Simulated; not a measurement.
# NdSi6, PBE: a self-consistent calculation at fixed positions

Program: an electronic-structure code (development build), plane waves with its own PAW datasets. The cell is a known structure type with other elements put in, at an estimated volume. It was generated, and needn't be a real material.

## Input

Lengths are in Å, energies in eV and positions fractional. Keys for the starting density, mixing and convergence are left out.

```yaml
crystal:
  lattice:
    - [4.96144703, 0.0, 0.0]
    - [0.0, 4.96144703, 0.0]
    - [0.0, 0.0, 4.96144703]
  atoms:
    - { symbol: Nd, position: [0.0, 0.0, 0.0] }
    - { symbol: Si, position: [0.2043, 0.5, 0.5] }
    - { symbol: Si, position: [0.5, 0.2043, 0.5] }
    - { symbol: Si, position: [0.7957, 0.5, 0.5] }
    - { symbol: Si, position: [0.5, 0.7957, 0.5] }
    - { symbol: Si, position: [0.5, 0.5, 0.2043] }
    - { symbol: Si, position: [0.5, 0.5, 0.7957] }
kpoints:
  mp_grid: { grid: [4, 4, 4], shift: [0.0, 0.0, 0.0] }
magnetization:
  spin_polarized: true
scf:
  occupations: { method: fermi_dirac }
hamiltonian:
  pseudopotentials: { kind: paw }
  xc: pbe
basis:
  ecutwfc: 420
```

## Result

- Free energy: -11132.7709 eV per cell, -1590.3958 eV per atom (its zero depends on the PAW datasets)
- Energy extrapolated to zero smearing: -11132.6450 eV per cell
- Valence electrons: 38
- k-points at the start of the run: 36 (the crystal's symmetry wasn't imposed)
- Spin: collinear
- Total spin moment of the cell: about 3.9 μB

Electrons near each atom are the smooth valence density's integral over a sphere (radii in Å: Nd 1.40, Si 1.40). The spheres may overlap, only waves up to 11 Å⁻¹ are summed, and the values aren't ionic charges. The spin moments are the program's own, from other spheres that don't overlap.

| Atom | Electrons | Spin moment, μB |
|---|---|---|
| Nd 1 | 11.49 | 3.64 |
| Si 2 | 4.90 | 0.00 |
| Si 3 | 4.90 | 0.00 |
| Si 4 | 4.90 | 0.00 |
| Si 5 | 4.90 | 0.00 |
| Si 6 | 4.90 | 0.00 |
| Si 7 | 4.90 | 0.00 |

Long-wave Fourier components of the smooth valence density, as its integral over the cell times exp(-iG·r), in electrons:

| h k l | d, Å | Re | Im |
|---|---|---|---|
| 0 0 1 | 4.961 | 1.30 | 0.00 |
| 0 1 0 | 4.961 | 1.30 | 0.00 |
| 1 0 0 | 4.961 | 1.30 | 0.00 |
| 0 1 1 | 3.508 | 9.30 | 0.00 |
| 0 1 -1 | 3.508 | 9.30 | 0.00 |
| 1 0 1 | 3.508 | 9.30 | 0.00 |
| 1 0 -1 | 3.508 | 9.30 | 0.00 |
| 1 1 0 | 3.508 | 9.30 | 0.00 |
| 1 -1 0 | 3.508 | 9.30 | 0.00 |
| 1 1 1 | 2.865 | 7.72 | 0.00 |
| 1 1 -1 | 2.865 | 7.72 | 0.00 |
| 1 -1 1 | 2.865 | 7.72 | 0.00 |
| 1 -1 -1 | 2.865 | 7.72 | 0.00 |
| 0 0 2 | 2.481 | 6.66 | 0.00 |

This state isn't known to be the ground state. An open f shell has many self-consistent states, and a run often ends in a higher one.
